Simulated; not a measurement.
# In2Bi4Se8Al2, r2SCAN: a self-consistent calculation at fixed positions

Program: an electronic-structure code (development build), plane waves with its own PAW datasets. The cell is a known structure type with other elements put in, at an estimated volume. It was generated, and needn't be a real material.

## Input

Lengths are in Å, energies in eV and positions fractional. Keys for the starting density, mixing and convergence are left out.

```yaml
crystal:
  lattice:
    - [0.0, 3.985119, 0.0]
    - [10.089694, -1.99256, 0.0]
    - [-4.624869, 1.99256, -10.213248]
  atoms:
    - { symbol: In, position: [0.8375, 0.1126, 0.4376] }
    - { symbol: In, position: [0.1625, 0.8874, 0.5624] }
    - { symbol: Bi, position: [0.20117, 0.30474, 0.9024] }
    - { symbol: Bi, position: [0.79883, 0.69526, 0.0976] }
    - { symbol: Bi, position: [0.5478, 0.3252, 0.2296] }
    - { symbol: Bi, position: [0.4522, 0.6748, 0.7704] }
    - { symbol: Se, position: [0.2851, 0.9169, 0.3467] }
    - { symbol: Se, position: [0.7149, 0.0831, 0.6533] }
    - { symbol: Se, position: [0.5941, 0.1646, 0.9764] }
    - { symbol: Se, position: [0.4059, 0.8354, 0.0236] }
    - { symbol: Se, position: [0.1784, 0.5019, 0.1451] }
    - { symbol: Se, position: [0.8216, 0.4981, 0.8549] }
    - { symbol: Se, position: [0.9592, 0.1366, 0.2182] }
    - { symbol: Se, position: [0.0408, 0.8634, 0.7818] }
    - { symbol: Al, position: [0.3964, 0.3278, 0.535] }
    - { symbol: Al, position: [0.6036, 0.6722, 0.465] }
kpoints:
  mp_grid: { grid: [5, 2, 2], shift: [0.0, 0.0, 0.5] }
magnetization:
  spin_polarized: false
scf:
  occupations: { method: fermi_dirac, width: 0.0601 }
  lower_state_search: "off"
hamiltonian:
  pseudopotentials: { kind: paw }
  xc: r2scan
basis:
  ecutwfc: 500
```

## Result

- Free energy: -105774.1479 eV per cell, -6610.8842 eV per atom (its zero depends on the PAW datasets)
- Energy extrapolated to zero smearing: -105774.1065 eV per cell
- Valence electrons: 220
- k-points at the start of the run: 10
- Spin: not polarised

Electrons near each atom are the smooth valence density's integral over a sphere (radii in Å: In 1.40, Bi 1.40, Se 1.40, Al 1.40). The spheres may overlap, only waves up to 11 Å⁻¹ are summed, and the values aren't ionic charges.

| Atom | Electrons |
|---|---|
| In 1 | 11.61 |
| In 2 | 11.61 |
| Bi 3 | 12.75 |
| Bi 4 | 12.75 |
| Bi 5 | 12.81 |
| Bi 6 | 12.81 |
| Se 7 | 15.13 |
| Se 8 | 15.13 |
| Se 9 | 15.08 |
| Se 10 | 15.08 |
| Se 11 | 15.11 |
| Se 12 | 15.11 |
| Se 13 | 15.08 |
| Se 14 | 15.08 |
| Al 15 | 1.70 |
| Al 16 | 1.70 |

Long-wave Fourier components of the smooth valence density, as its integral over the cell times exp(-iG·r), in electrons:

| h k l | d, Å | Re | Im |
|---|---|---|---|
| 0 0 1 | 10.213 | 36.6 | 0.00 |
| 0 1 0 | 9.191 | 25.7 | 0.00 |
| 0 1 -1 | 8.896 | -17.8 | 0.00 |
| 0 1 1 | 5.753 | -53.6 | 0.00 |
| 0 1 -2 | 5.538 | 2.97 | 0.00 |
| 0 0 2 | 5.107 | -12.3 | 0.00 |
| 0 2 -1 | 5.041 | -19.9 | 0.00 |
| 0 2 0 | 4.596 | -4.62 | 0.00 |
| 0 2 -2 | 4.448 | 6.94 | 0.00 |
| 1 -1 1 | 3.889 | 3.93 | 0.00 |
| 1 0 0 | 3.889 | 3.93 | 0.00 |
| 0 1 2 | 3.842 | 19.2 | 0.00 |
| 1 0 1 | 3.766 | -21.8 | 0.00 |
| 1 -1 0 | 3.766 | -21.8 | 0.00 |

This state isn't known to be the ground state.
